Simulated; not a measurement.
# Ag2Te4Ga2, r2SCAN with spin-orbit coupling: a self-consistent calculation at fixed positions

Program: an electronic-structure code (development build), plane waves with its own PAW datasets. The cell is strained, with displaced atoms. It was generated, and needn't be a real material.

## Input

Lengths are in Å, energies in eV and positions fractional. Keys for the starting density, mixing and convergence are left out.

```yaml
crystal:
  lattice:
    - [-0.052312, 6.172238, 0.06044]
    - [6.083007, -0.052312, 0.01668]
    - [2.999511, 3.002579, -5.749311]
  atoms:
    - { symbol: Ag, position: [0.017387, 0.995626, 0.991376] }
    - { symbol: Ag, position: [0.748734, 0.242659, 0.514621] }
    - { symbol: Te, position: [0.392081, 0.39367, 0.741462] }
    - { symbol: Te, position: [0.618997, 0.138006, 0.225937] }
    - { symbol: Te, position: [0.865209, 0.89083, 0.729126] }
    - { symbol: Te, position: [0.134119, 0.612661, 0.255905] }
    - { symbol: Ga, position: [0.502314, 0.488203, 0.995745] }
    - { symbol: Ga, position: [0.239355, 0.75724, 0.488177] }
kpoints:
  mp_grid: { grid: [4, 4, 3], shift: [0.0, 0.0, 0.0] }
magnetization:
  noncollinear: true
  spin_orbit: true
scf:
  occupations: { method: fermi_dirac, width: 0.0176 }
hamiltonian:
  pseudopotentials: { kind: paw_fr }
  xc: r2scan
basis:
  ecutwfc: 500
```

## Result

- Free energy: -50703.1690 eV per cell, -6337.8961 eV per atom (its zero depends on the PAW datasets)
- Energy extrapolated to zero smearing: -50703.1690 eV per cell
- Valence electrons: 128
- k-points at the start of the run: 26
- Spin: spinor wavefunctions, with every site's spin moment under 0.01 μB

Electrons near each atom are the smooth valence density's integral over a sphere (radii in Å: Ag 1.40, Te 1.40, Ga 1.40). The spheres may overlap, only waves up to 11 Å⁻¹ are summed, and the values aren't ionic charges.

| Atom | Electrons |
|---|---|
| Ag 1 | 18.19 |
| Ag 2 | 18.40 |
| Te 3 | 14.32 |
| Te 4 | 14.29 |
| Te 5 | 14.36 |
| Te 6 | 14.33 |
| Ga 7 | 12.28 |
| Ga 8 | 12.11 |

Long-wave Fourier components of the smooth valence density, as the integral over the cell of the density times exp(-iG·r), in electrons:

| h k l | d, Å | Re | Im |
|---|---|---|---|
| 0 0 1 | 5.787 | -0.86 | 1.95 |
| 1 0 0 | 5.490 | 3.35 | 4.40 |
| 1 0 1 | 5.401 | -2.64 | -6.29 |
| 0 1 0 | 5.397 | 4.94 | -6.93 |
| 0 1 1 | 5.371 | 5.72 | 4.31 |
| 1 -1 0 | 4.369 | -0.04 | -1.42 |
| 1 1 1 | 4.295 | 0.21 | 2.06 |
| 1 -1 -1 | 3.504 | 45.6 | -45.1 |
| 1 1 0 | 3.479 | 50.2 | 42.4 |
| 1 -1 1 | 3.471 | 42.2 | 39.4 |
| 1 1 2 | 3.420 | 49.7 | -39.8 |
| 1 0 -1 | 3.301 | 5.36 | -4.49 |
| 0 1 -1 | 3.266 | 2.83 | 0.17 |
| 0 1 2 | 3.249 | 1.09 | -6.12 |

This state isn't known to be the ground state.
